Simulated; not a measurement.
# LaRu2, PBEsol: a self-consistent calculation at fixed positions

Program: an electronic-structure code (development build), plane waves with its own PAW datasets. The cell is a known structure type with other elements put in, at an estimated volume. It was generated, and needn't be a real material.

## Input

Lengths are in Å, energies in eV and positions fractional. Keys for the starting density, mixing and convergence are left out.

```yaml
crystal:
  lattice:
    - [0.0, 4.16148028, 0.0]
    - [4.16148028, 0.0, 0.0]
    - [2.08074064, 2.08074064, -4.89729139]
  atoms:
    - { symbol: La, position: [0.0, 0.0, 0.0] }
    - { symbol: Ru, position: [0.75, 0.25, 0.5], spin: 2, spin_axis: [1.0, 0.0, 0.0] }
    - { symbol: Ru, position: [0.25, 0.75, 0.5], spin: 2, spin_axis: [-0.5, 0.86602, 0.0] }
kpoints:
  mp_grid: { grid: [5, 5, 4], shift: [0.5, 0.5, 0.0] }
magnetization:
  noncollinear: true
  spin_orbit: false
scf:
  occupations: { method: fermi_dirac }
hamiltonian:
  pseudopotentials: { kind: paw }
  xc: pbesol
basis:
  ecutwfc: 420
```

## Result

- Free energy: -17790.9811 eV per cell, -5930.3270 eV per atom (its zero depends on the PAW datasets)
- Energy extrapolated to zero smearing: -17790.9084 eV per cell
- Valence electrons: 43
- k-points at the start of the run: 33
- Spin: spinor wavefunctions
- Total spin moment of the cell: about (1.1, 1.9, 0.0) μB

Electrons near each atom are the smooth valence density's integral over a sphere (radii in Å: La 1.40, Ru 1.40). The spheres may overlap, only waves up to 11 Å⁻¹ are summed, and the values aren't ionic charges. The spin moments are the program's own, under a smooth weight round each atom that overlaps its neighbours', so an atom can show some of a neighbour's spin and they needn't add up to the total.

| Atom | Electrons | Spin moment (x, y, z), μB |
|---|---|---|
| La 1 | 8.18 | -0.01, -0.02, 0.00 |
| Ru 2 | 14.76 | 0.48, 0.83, 0.00 |
| Ru 3 | 14.76 | 0.48, 0.83, 0.00 |

Long-wave Fourier components of the smooth valence density, as its integral over the cell times exp(-iG·r), in electrons:

| h k l | d, Å | Re | Im |
|---|---|---|---|
| 0 0 1 | 4.897 | -19.1 | 0.00 |
| 0 1 0 | 3.830 | 5.62 | 0.00 |
| 0 1 1 | 3.830 | 5.62 | 0.00 |
| 1 0 0 | 3.830 | 5.62 | 0.00 |
| 1 0 1 | 3.830 | 5.62 | 0.00 |
| 1 1 1 | 2.943 | -14.9 | 0.00 |
| 1 -1 0 | 2.943 | -14.9 | 0.00 |
| 0 1 2 | 2.569 | 2.93 | 0.00 |
| 0 1 -1 | 2.569 | 2.93 | 0.00 |
| 1 0 2 | 2.569 | 2.93 | 0.00 |
| 1 0 -1 | 2.569 | 2.93 | 0.00 |
| 1 1 0 | 2.522 | 18.9 | 0.00 |
| 1 -1 1 | 2.522 | 18.9 | 0.00 |
| 1 -1 -1 | 2.522 | 18.9 | 0.00 |

This state isn't known to be the ground state.
